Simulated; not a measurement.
# S4Au3Ta, Hartree-Fock: a self-consistent calculation at fixed positions

Program: an electronic-structure code (development build), plane waves with its own PAW datasets. The cell is a known structure type with other elements put in, then strained and with its atoms displaced. It was generated, and needn't be a real material.

## Input

Lengths are in Å, energies in eV and positions fractional. Keys for the starting density, mixing and convergence are left out.

```yaml
crystal:
  lattice:
    - [-3.584723, 3.659533, 3.566063]
    - [3.628676, -3.635345, 3.585827]
    - [3.467752, 3.518373, -3.541875]
  atoms:
    - { symbol: S, position: [0.351746, 0.340797, 0.351606] }
    - { symbol: S, position: [0.673978, 0.023416, 0.026754] }
    - { symbol: S, position: [0.990373, 0.013195, 0.644371] }
    - { symbol: S, position: [0.992297, 0.618184, 0.98325] }
    - { symbol: Au, position: [0.022386, 0.527035, 0.522078] }
    - { symbol: Au, position: [0.490318, 0.007514, 0.495019] }
    - { symbol: Au, position: [0.504832, 0.512255, 0.006685] }
    - { symbol: Ta, position: [0.994735, 0.989094, 0.985181] }
kpoints:
  mp_grid: { grid: [2, 2, 2], shift: [0, 0, 0] }
magnetization:
  spin_polarized: false
scf:
  occupations: { method: fermi_dirac, width: 0.0206 }
hamiltonian:
  pseudopotentials: { kind: paw }
  xc: hf
basis:
  ecutwfc: 420
```

## Result

The hybrid ran on the mesh above. Its free energy and density were then corrected to a 4×4×4 mesh, by adding the change that a PBE run showed between the two meshes.

- Free energy: -52413.1246 eV per cell, -6551.6406 eV per atom (its zero depends on the PAW datasets)
- Valence electrons: 94
- k-points at the start of the run: 8
- Spin: not polarised

Electrons near each atom are the smooth valence density's integral over a sphere (radii in Å: S 1.32, Au 1.40, Ta 1.40). The spheres may overlap, only waves up to 11 Å⁻¹ are summed, and the values aren't ionic charges.

| Atom | Electrons |
|---|---|
| S 1 | 5.55 |
| S 2 | 5.57 |
| S 3 | 5.64 |
| S 4 | 5.45 |
| Au 5 | 17.57 |
| Au 6 | 17.55 |
| Au 7 | 17.53 |
| Ta 8 | 11.64 |

Long-wave Fourier components of the smooth valence density, as its integral over the cell times exp(-iG·r), in electrons:

| h k l | d, Å | Re | Im |
|---|---|---|---|
| 1 -1 0 | 5.129 | -2.82 | -0.98 |
| 1 0 0 | 5.083 | -1.90 | -1.49 |
| 0 1 0 | 5.068 | -2.62 | 1.98 |
| 0 1 -1 | 5.047 | -3.03 | 1.55 |
| 1 0 -1 | 5.005 | -2.32 | -0.65 |
| 0 0 1 | 4.963 | -2.51 | 1.56 |
| 1 -1 1 | 3.587 | 39.4 | 1.08 |
| 1 1 -1 | 3.576 | 39.7 | -3.44 |
| 1 -1 -1 | 3.547 | 38.8 | 3.71 |
| 2 -1 0 | 2.955 | -7.51 | -2.68 |
| 1 -2 1 | 2.954 | -6.60 | 6.63 |
| 1 -2 0 | 2.946 | -5.82 | 5.87 |
| 0 2 -1 | 2.939 | -5.74 | -4.30 |
| 2 -1 -1 | 2.928 | -6.57 | -9.21 |

This state isn't known to be the ground state.
